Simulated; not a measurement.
# GeMn3, a composed functional: a self-consistent calculation at fixed positions

Program: an electronic-structure code (development build), plane waves with its own PAW datasets. The cell is strained, with displaced atoms. It was generated, and needn't be a real material.

## Input

Lengths are in Å, energies in eV and positions fractional. Keys for the starting density, mixing and convergence are left out.

```yaml
crystal:
  lattice:
    - [3.756982, 0.132753, -0.053073]
    - [0.132753, 3.814798, 0.041956]
    - [-0.053073, 0.041956, 3.745655]
  atoms:
    - { symbol: Ge, position: [0.005291, 0.010499, 0.987348] }
    - { symbol: Mn, position: [0.015689, 0.505796, 0.486829] }
    - { symbol: Mn, position: [0.508745, 0.995832, 0.509821] }
    - { symbol: Mn, position: [0.501034, 0.489066, 0.022171] }
kpoints:
  mp_grid: { grid: [5, 5, 5], shift: [0.0, 0.0, 0.0] }
magnetization:
  spin_polarized: false
scf:
  occupations: { method: tetrahedron }
  lower_state_search: "off"
hamiltonian:
  pseudopotentials: { kind: paw }
  xc:
    exchange: { pbe: { weight: 1.0, kappa: 1.261, mu: 0.2348 } }
    correlation: { pbe: { weight: 1.0, beta: 0.0508 } }
basis:
  ecutwfc: 420
```

## Result

- Free energy: -16043.0835 eV per cell, -4010.7709 eV per atom (its zero depends on the PAW datasets)
- Valence electrons: 59
- k-points at the start of the run: 63
- Spin: not polarised

Electrons near each atom are the smooth valence density's integral over a sphere (radii in Å: Ge 1.40, Mn 1.40). The spheres may overlap, only waves up to 11 Å⁻¹ are summed, and the values aren't ionic charges.

| Atom | Electrons |
|---|---|
| Ge 1 | 13.23 |
| Mn 2 | 14.66 |
| Mn 3 | 14.67 |
| Mn 4 | 14.65 |

Long-wave Fourier components of the smooth valence density, as the integral over the cell of the density times exp(-iG·r), in electrons:

| h k l | d, Å | Re | Im |
|---|---|---|---|
| 0 1 0 | 3.807 | -0.95 | -0.80 |
| 1 0 0 | 3.749 | -1.00 | -0.79 |
| 0 0 1 | 3.744 | -1.04 | -1.02 |
| 1 1 0 | 2.771 | -0.60 | 1.34 |
| 0 1 1 | 2.701 | -0.58 | 1.62 |
| 1 0 -1 | 2.689 | -0.40 | -0.49 |
| 0 1 -1 | 2.638 | -0.50 | -5.29 |
| 1 0 1 | 2.611 | -0.54 | 0.83 |
| 1 -1 0 | 2.582 | -0.54 | 0.93 |
| 1 1 -1 | 2.232 | 32.3 | -1.27 |
| 1 1 1 | 2.222 | 32.6 | -1.96 |
| 1 -1 -1 | 2.162 | 31.8 | -1.17 |
| 1 -1 1 | 2.090 | 30.5 | -1.75 |
| 0 2 0 | 1.903 | 28.0 | -0.10 |

This state isn't known to be the ground state. Spin polarisation was switched off, and a magnetic state may lie much lower.
